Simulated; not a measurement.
# Ba2OsO6Mg, r2SCAN: a self-consistent calculation at fixed positions

Program: an electronic-structure code (development build), plane waves with its own PAW datasets. The cell is a known structure type with other elements put in, then strained and with its atoms displaced. It was generated, and needn't be a real material.

## Input

Lengths are in Å, energies in eV and positions fractional. Keys for the starting density, mixing and convergence are left out.

```yaml
crystal:
  lattice:
    - [-0.012604, 3.935399, 3.968057]
    - [3.965333, -0.03717, 3.992623]
    - [3.942777, 3.937409, -0.014614]
  atoms:
    - { symbol: Ba, position: [0.251759, 0.247388, 0.248667] }
    - { symbol: Ba, position: [0.756001, 0.747873, 0.750629] }
    - { symbol: Os, position: [0.999575, 0.998641, 0.998484] }
    - { symbol: O, position: [0.75276, 0.241127, 0.240794] }
    - { symbol: O, position: [0.235684, 0.759318, 0.246638] }
    - { symbol: O, position: [0.243754, 0.744447, 0.764268] }
    - { symbol: O, position: [0.761263, 0.240698, 0.755541] }
    - { symbol: O, position: [0.237932, 0.243583, 0.756182] }
    - { symbol: O, position: [0.757408, 0.763852, 0.244294] }
    - { symbol: Mg, position: [0.493966, 0.491901, 0.508277] }
kpoints:
  mp_grid: { grid: [4, 4, 4], shift: [0.0, 0.0, 0.5] }
magnetization:
  spin_polarized: false
scf:
  occupations: { method: fermi_dirac, width: 0.0397 }
  lower_state_search: "off"
hamiltonian:
  pseudopotentials: { kind: paw }
  xc: r2scan
basis:
  ecutwfc: 500
```

## Result

- Free energy: -28672.9602 eV per cell, -2867.2960 eV per atom (its zero depends on the PAW datasets)
- Energy extrapolated to zero smearing: -28672.9452 eV per cell
- Valence electrons: 82
- k-points at the start of the run: 32
- Spin: not polarised

Electrons near each atom are the smooth valence density's integral over a sphere (radii in Å: Ba 1.40, Os 1.40, O 0.95, Mg 1.40). The spheres may overlap, only waves up to 11 Å⁻¹ are summed, and the values aren't ionic charges.

| Atom | Electrons |
|---|---|
| Ba 1 | 7.44 |
| Ba 2 | 7.44 |
| Os 3 | 15.91 |
| O 4 | 5.78 |
| O 5 | 5.78 |
| O 6 | 5.77 |
| O 7 | 5.79 |
| O 8 | 5.78 |
| O 9 | 5.77 |
| Mg 10 | 9.82 |

Long-wave Fourier components of the smooth valence density, as the integral over the cell of the density times exp(-iG·r), in electrons:

| h k l | d, Å | Re | Im |
|---|---|---|---|
| 0 1 0 | 4.614 | 5.18 | -0.33 |
| 0 0 1 | 4.579 | 5.27 | 0.53 |
| 1 0 0 | 4.576 | 5.68 | -0.28 |
| 1 1 1 | 4.556 | 5.49 | -0.05 |
| 1 1 0 | 3.987 | 18.9 | 1.70 |
| 0 1 1 | 3.960 | 18.9 | -0.62 |
| 1 0 1 | 3.955 | 18.9 | 0.31 |
| 0 1 -1 | 2.822 | 12.6 | 1.45 |
| 1 2 1 | 2.813 | 12.6 | 0.47 |
| 1 -1 0 | 2.811 | 12.6 | 0.17 |
| 1 0 -1 | 2.807 | 12.5 | 0.19 |
| 2 1 1 | 2.794 | 12.5 | 0.83 |
| 1 1 2 | 2.786 | 12.4 | -0.16 |
| 1 2 0 | 2.411 | -0.76 | -0.71 |

This state isn't known to be the ground state.
